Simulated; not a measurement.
# CoMn3O7, PBE +U: a self-consistent calculation at fixed positions

Program: an electronic-structure code (development build), plane waves with its own PAW datasets. The cell is a known structure type with other elements put in, at an estimated volume. It was generated, and needn't be a real material.

## Input

Lengths are in Å, energies in eV and positions fractional. Keys for the starting density, mixing and convergence are left out.

```yaml
crystal:
  lattice:
    - [0.0, 2.68237744, 0.0]
    - [4.87198566, -1.34118872, 2.93493079]
    - [4.87198566, 1.34118872, -2.93493079]
  atoms:
    - { symbol: Co, position: [0.665, 0.665, 0.335], spin: 3.0 }
    - { symbol: Mn, position: [0.705, 0.205, 0.795], spin: 4.5 }
    - { symbol: Mn, position: [0.896, 0.1288, 0.3368], spin: 4.5 }
    - { symbol: Mn, position: [0.896, 0.6632, 0.8712], spin: 4.5 }
    - { symbol: O, position: [0.987, 0.987, 0.013] }
    - { symbol: O, position: [0.607, 0.9083, 0.6943] }
    - { symbol: O, position: [0.607, 0.3057, 0.0917] }
    - { symbol: O, position: [0.223, 0.874, 0.428] }
    - { symbol: O, position: [0.223, 0.572, 0.126] }
    - { symbol: O, position: [0.386, 0.271, 0.499] }
    - { symbol: O, position: [0.386, 0.501, 0.729] }
kpoints:
  mp_grid: { grid: [7, 4, 4], shift: [0.5, 0.0, 0.0] }
magnetization:
  spin_polarized: true
scf:
  occupations: { method: fermi_dirac }
hamiltonian:
  pseudopotentials: { kind: paw }
  xc: pbe
  hubbard:
    projectors: all-electron-ortho-atomic
    sites:
      - { species: Co, l: d, u_eff: 1.53 }
      - { species: Mn, l: d, u_eff: 2.1 }
basis:
  ecutwfc: 420
```

## Result

- Free energy: -20778.5624 eV per cell, -1888.9602 eV per atom (its zero depends on the PAW datasets)
- Energy extrapolated to zero smearing: -20778.5031 eV per cell
- Valence electrons: 104
- k-points at the start of the run: 37
- Spin: collinear
- Total spin moment of the cell: about 6.0 μB

Electrons near each atom are the smooth valence density's integral over a sphere (radii in Å: Co 1.39, Mn 1.40, O 0.95). The spheres may overlap, only waves up to 11 Å⁻¹ are summed, and the values aren't ionic charges. The spin moments are the program's own, from other spheres that don't overlap.

| Atom | Electrons | Spin moment, μB |
|---|---|---|
| Co 1 | 17.61 | -2.30 |
| Mn 2 | 15.85 | 2.87 |
| Mn 3 | 16.66 | 2.52 |
| Mn 4 | 16.66 | 2.52 |
| O 5 | 5.85 | -0.04 |
| O 6 | 5.90 | -0.14 |
| O 7 | 5.90 | -0.14 |
| O 8 | 5.86 | -0.14 |
| O 9 | 5.86 | -0.14 |
| O 10 | 5.82 | -0.10 |
| O 11 | 5.82 | -0.10 |

Long-wave Fourier components of the smooth valence density, as its integral over the cell times exp(-iG·r), in electrons:

| h k l | d, Å | Re | Im |
|---|---|---|---|
| 0 1 0 | 5.028 | -0.94 | 1.47 |
| 0 0 1 | 5.028 | -0.94 | -1.47 |
| 0 1 1 | 4.872 | -2.48 | 0.00 |
| 0 1 -1 | 2.935 | -9.95 | 1.20 |
| 0 1 2 | 2.842 | -4.64 | 3.08 |
| 0 2 1 | 2.842 | -4.64 | -3.08 |
| 1 0 1 | 2.586 | 7.01 | 0.00 |
| 1 -1 0 | 2.586 | 7.01 | 0.00 |
| 0 2 0 | 2.514 | -12.8 | -23.5 |
| 0 0 2 | 2.514 | -12.8 | 23.5 |
| 1 0 0 | 2.440 | -0.57 | 21.5 |
| 1 -1 1 | 2.440 | -0.57 | -21.5 |
| 0 2 2 | 2.436 | 28.6 | 0.00 |
| 1 0 2 | 2.182 | -13.5 | -5.49 |

This state isn't known to be the ground state.
